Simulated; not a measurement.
# NaCrS2Yb2Te2, a composed functional: a self-consistent calculation at fixed positions

Program: an electronic-structure code (development build), plane waves with its own PAW datasets. The cell is a stack of two films. It was generated, and needn't be a real material.

## Input

Lengths are in Å, energies in eV and positions fractional. Keys for the starting density, mixing and convergence are left out.

```yaml
crystal:
  lattice:
    - [4.193636, 0.117165, 0.024413]
    - [2.198283, 3.622775, -0.013637]
    - [0.089219, -0.109056, 14.863053]
  atoms:
    - { symbol: Na, position: [0.368795, 0.694007, 0.299382] }
    - { symbol: Cr, position: [0.983967, 0.400907, 0.121889], spin: 3.0 }
    - { symbol: S, position: [0.337731, 0.723446, 0.053646] }
    - { symbol: S, position: [0.644584, 0.089636, 0.198109] }
    - { symbol: Yb, position: [0.570152, 0.573066, 0.610682], spin: -1.0 }
    - { symbol: Yb, position: [0.895946, 0.98933, 0.934047], spin: 1.0 }
    - { symbol: Te, position: [0.98306, 0.88831, 0.462061] }
    - { symbol: Te, position: [0.258785, 0.253511, 0.757606] }
kpoints:
  mp_grid: { grid: [5, 5, 2], shift: [0.5, 0.5, 0.0] }
magnetization:
  spin_polarized: true
scf:
  occupations: { method: fermi_dirac }
hamiltonian:
  pseudopotentials: { kind: paw }
  xc: { exchange: r2scan, correlation: pbesol }
basis:
  ecutwfc: 500
```

## Result

- Free energy: -48346.7937 eV per cell, -6043.3492 eV per atom (its zero depends on the PAW datasets)
- Energy extrapolated to zero smearing: -48346.6935 eV per cell
- Valence electrons: 115
- k-points at the start of the run: 26
- Spin: collinear
- Total spin moment of the cell: about 3.3 μB

Electrons near each atom are the smooth valence density's integral over a sphere (radii in Å: Na 1.40, Cr 1.40, S 1.32, Yb 1.40, Te 1.40). The spheres may overlap, only waves up to 11 Å⁻¹ are summed, and the values aren't ionic charges. The spin moments are the program's own, from other spheres that don't overlap.

| Atom | Electrons | Spin moment, μB |
|---|---|---|
| Na 1 | 8.32 | 0.00 |
| Cr 2 | 12.89 | 3.45 |
| S 3 | 5.51 | -0.04 |
| S 4 | 5.35 | -0.10 |
| Yb 5 | 21.87 | -0.33 |
| Yb 6 | 22.05 | -0.09 |
| Te 7 | 14.15 | -0.02 |
| Te 8 | 14.17 | -0.01 |

Long-wave Fourier components of the smooth valence density, as its integral over the cell times exp(-iG·r), in electrons:

| h k l | d, Å | Re | Im |
|---|---|---|---|
| 0 0 1 | 14.861 | 3.51 | 11.0 |
| 0 0 2 | 7.431 | 10.9 | -11.9 |
| 0 0 3 | 4.954 | 1.79 | 9.86 |
| 0 0 4 | 3.715 | -7.35 | 11.1 |
| 1 1 0 | 3.703 | 23.5 | -0.75 |
| 1 1 1 | 3.595 | -7.79 | 8.38 |
| 1 1 -1 | 3.590 | -9.43 | 11.4 |
| 0 1 0 | 3.560 | 1.48 | 7.54 |
| 1 0 0 | 3.524 | 9.65 | 4.51 |
| 0 1 -1 | 3.474 | 7.52 | -16.2 |
| 0 1 1 | 3.450 | 23.9 | -15.5 |
| 1 0 1 | 3.443 | 20.3 | -4.64 |
| 1 0 -1 | 3.415 | 22.3 | 10.5 |
| 1 1 2 | 3.318 | -4.80 | 20.4 |

This state isn't known to be the ground state.
